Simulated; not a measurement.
# Ta4S2, a composed functional: a self-consistent calculation at fixed positions

Program: an electronic-structure code (development build), plane waves with its own PAW datasets. The cell is a known structure type with other elements put in, then strained and with its atoms displaced. It was generated, and needn't be a real material.

## Input

Lengths are in Å, energies in eV and positions fractional. Keys for the starting density, mixing and convergence are left out.

```yaml
crystal:
  lattice:
    - [3.367803, 0.018936, -0.011981]
    - [0.018936, 3.356978, -0.009707]
    - [-0.034903, -0.028278, 9.731485]
  atoms:
    - { symbol: Ta, position: [0.224377, 0.268075, 0.7583] }
    - { symbol: Ta, position: [0.787061, 0.779125, 0.230055] }
    - { symbol: S, position: [0.258465, 0.206455, 0.386436] }
    - { symbol: S, position: [0.749955, 0.782216, 0.63058] }
    - { symbol: Ta, position: [0.253159, 0.261671, 0.083382] }
    - { symbol: Ta, position: [0.757003, 0.743055, 0.942905] }
kpoints:
  mp_grid: { grid: [5, 5, 2], shift: [0.0, 0.0, 0.5] }
magnetization:
  spin_polarized: false
scf:
  occupations: { method: fermi_dirac }
  lower_state_search: "off"
hamiltonian:
  pseudopotentials: { kind: paw }
  xc: { exchange: pbe, correlation: none }
basis:
  ecutwfc: 420
```

## Result

- Free energy: -41018.2934 eV per cell, -6836.3822 eV per atom (its zero depends on the PAW datasets)
- Energy extrapolated to zero smearing: -41018.2474 eV per cell
- Valence electrons: 64
- k-points at the start of the run: 25
- Spin: not polarised

Electrons near each atom are the smooth valence density's integral over a sphere (radii in Å: Ta 1.40, S 1.32). The spheres may overlap, only waves up to 11 Å⁻¹ are summed, and the values aren't ionic charges.

| Atom | Electrons |
|---|---|
| Ta 1 | 11.10 |
| Ta 2 | 11.29 |
| S 3 | 5.28 |
| S 4 | 5.37 |
| Ta 5 | 11.66 |
| Ta 6 | 11.48 |

Long-wave Fourier components of the smooth valence density, as its integral over the cell times exp(-iG·r), in electrons:

| h k l | d, Å | Re | Im |
|---|---|---|---|
| 0 0 1 | 9.731 | 16.0 | -1.34 |
| 0 0 2 | 4.866 | -6.32 | -3.49 |
| 1 0 0 | 3.368 | 2.98 | -0.12 |
| 0 1 0 | 3.357 | 1.12 | -0.02 |
| 0 0 3 | 3.244 | 3.36 | -2.02 |
| 1 0 -1 | 3.189 | -3.08 | 1.38 |
| 0 1 -1 | 3.179 | -5.51 | 3.19 |
| 1 0 1 | 3.175 | 4.22 | 0.96 |
| 0 1 1 | 3.168 | 2.28 | -0.87 |
| 1 0 -2 | 2.778 | 0.13 | 1.36 |
| 0 1 -2 | 2.771 | 1.62 | 1.25 |
| 1 0 2 | 2.760 | -4.49 | 1.13 |
| 0 1 2 | 2.756 | -3.22 | 1.23 |
| 0 0 4 | 2.433 | 3.81 | 2.72 |

This state isn't known to be the ground state.
